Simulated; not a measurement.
# F2O2KRe, PBE with spin-orbit coupling: a self-consistent calculation at fixed positions

Program: an electronic-structure code (development build), plane waves with its own PAW datasets. The cell is a known structure type with other elements put in, at an estimated volume. It was generated, and needn't be a real material.

## Input

Lengths are in Å, energies in eV and positions fractional. Keys for the starting density, mixing and convergence are left out.

```yaml
crystal:
  lattice:
    - [1.255353, -3.835077, 0.0]
    - [0.0, 2.122996, -3.431708]
    - [5.230379, 3.835077, 0.0]
  atoms:
    - { symbol: F, position: [0.356, 0.644, 0.068] }
    - { symbol: F, position: [0.644, 0.356, 0.932] }
    - { symbol: O, position: [0.102, 0.898, 0.306] }
    - { symbol: O, position: [0.898, 0.102, 0.694] }
    - { symbol: K, position: [0.5, 0.5, 0.5] }
    - { symbol: Re, position: [0.0, 0.0, 0.0], spin: 2, spin_axis: [0.31109, -0.95038, 0.0] }
kpoints:
  mp_grid: { grid: [5, 5, 3], shift: [0.0, 0.0, 0.5] }
magnetization:
  noncollinear: true
  spin_orbit: true
scf:
  occupations: { method: cold, width: 0.0244 }
hamiltonian:
  pseudopotentials: { kind: paw_fr }
  xc: pbe
basis:
  ecutwfc: 420
```

## Result

- Free energy: -15182.7984 eV per cell, -2530.4664 eV per atom (its zero depends on the PAW datasets)
- Energy extrapolated to zero smearing: -15182.7983 eV per cell
- Valence electrons: 50
- k-points at the start of the run: 38
- Spin: spinor wavefunctions
- Total spin moment of the cell: about (0.7, -0.8, 0.1) μB

Electrons near each atom are the smooth valence density's integral over a sphere (radii in Å: F 0.96, O 0.95, K 1.40, Re 1.40). The spheres may overlap, only waves up to 11 Å⁻¹ are summed, and the values aren't ionic charges. The spin moments are the program's own, under a smooth weight round each atom that overlaps its neighbours', so an atom can show some of a neighbour's spin and they needn't add up to the total.

| Atom | Electrons | Spin moment (x, y, z), μB |
|---|---|---|
| F 1 | 6.66 | 0.08, -0.10, 0.01 |
| F 2 | 6.66 | 0.08, -0.10, 0.01 |
| O 3 | 5.64 | 0.01, -0.02, 0.00 |
| O 4 | 5.64 | 0.01, -0.02, 0.00 |
| K 5 | 7.93 | 0.00, 0.00, 0.00 |
| Re 6 | 13.66 | 0.46, -0.56, 0.05 |

Long-wave Fourier components of the smooth valence density, as its integral over the cell times exp(-iG·r), in electrons:

| h k l | d, Å | Re | Im |
|---|---|---|---|
| 0 0 1 | 6.053 | 13.0 | 0.00 |
| 0 1 0 | 3.432 | 3.96 | 0.00 |
| 1 0 0 | 3.432 | 3.96 | 0.00 |
| 1 -1 -1 | 3.432 | 3.96 | 0.00 |
| 0 1 1 | 3.261 | 14.2 | 0.00 |
| 1 0 -1 | 3.261 | 14.2 | 0.00 |
| 1 -1 0 | 3.261 | 14.2 | 0.00 |
| 0 0 2 | 3.026 | 13.5 | 0.00 |
| 1 0 1 | 2.769 | -4.24 | 0.00 |
| 0 1 -1 | 2.769 | -4.24 | 0.00 |
| 1 -1 -2 | 2.769 | -4.24 | 0.00 |
| 0 1 2 | 2.518 | -3.59 | 0.00 |
| 1 -1 1 | 2.518 | -3.59 | 0.00 |
| 1 0 -2 | 2.518 | -3.59 | 0.00 |

This state isn't known to be the ground state.
